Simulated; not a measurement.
# LaI2, LDA with spin-orbit coupling: a self-consistent calculation at fixed positions

Program: an electronic-structure code (development build), plane waves with its own PAW datasets. The cell is a known structure type with other elements put in, at an estimated volume, with no exact symmetry. It was generated, and needn't be a real material.

## Input

Lengths are in Å, energies in eV and positions fractional. Keys for the starting density, mixing and convergence are left out.

```yaml
crystal:
  lattice:
    - [0.01158074, 3.99222821, 0.11122808]
    - [3.70738169, 0.01158074, -0.03325774]
    - [1.91871279, 1.80380876, -6.84215476]
  atoms:
    - { symbol: La, position: [0.998018, 0.006053, 0.004037] }
    - { symbol: I, position: [0.382902, 0.360739, 0.265773] }
    - { symbol: I, position: [0.649041, 0.664819, 0.72257] }
kpoints:
  mp_grid: { grid: [5, 5, 3], shift: [0.0, 0.0, 0.0] }
magnetization:
  noncollinear: true
  spin_orbit: true
scf:
  occupations: { method: methfessel_paxton, width: 0.0198 }
hamiltonian:
  pseudopotentials: { kind: paw_fr }
  xc: lda
basis:
  ecutwfc: 420
```

## Result

- Free energy: -20803.1131 eV per cell, -6934.3710 eV per atom (its zero depends on the PAW datasets)
- Energy extrapolated to zero smearing: -20803.1131 eV per cell
- Valence electrons: 45
- k-points at the start of the run: 38
- Spin: spinor wavefunctions, with every site's spin moment under 0.01 μB

Electrons near each atom are the smooth valence density's integral over a sphere (radii in Å: La 1.40, I 1.40). The spheres may overlap, only waves up to 11 Å⁻¹ are summed, and the values aren't ionic charges.

| Atom | Electrons |
|---|---|
| La 1 | 8.25 |
| I 2 | 15.17 |
| I 3 | 15.15 |

Long-wave Fourier components of the smooth valence density, as its integral over the cell times exp(-iG·r), in electrons:

| h k l | d, Å | Re | Im |
|---|---|---|---|
| 0 0 1 | 6.872 | 4.67 | -0.36 |
| 1 0 0 | 3.889 | -10.6 | 1.73 |
| 1 0 1 | 3.773 | -9.94 | 0.93 |
| 0 1 1 | 3.595 | -11.9 | 0.41 |
| 0 1 0 | 3.563 | -8.23 | 0.88 |
| 0 0 2 | 3.436 | -16.6 | -1.86 |
| 1 0 -1 | 3.096 | 21.3 | -2.18 |
| 1 0 2 | 2.927 | 20.6 | -0.61 |
| 0 1 2 | 2.907 | 19.0 | -0.44 |
| 0 1 -1 | 2.857 | 20.7 | -2.05 |
| 1 1 1 | 2.724 | 21.5 | -2.81 |
| 1 -1 0 | 2.706 | 21.4 | -0.20 |
| 1 -1 -1 | 2.563 | 2.58 | 0.23 |
| 1 1 0 | 2.555 | -0.86 | 0.60 |

A later search on this cell and these settings reached a lower state, so the state above isn't the ground state.
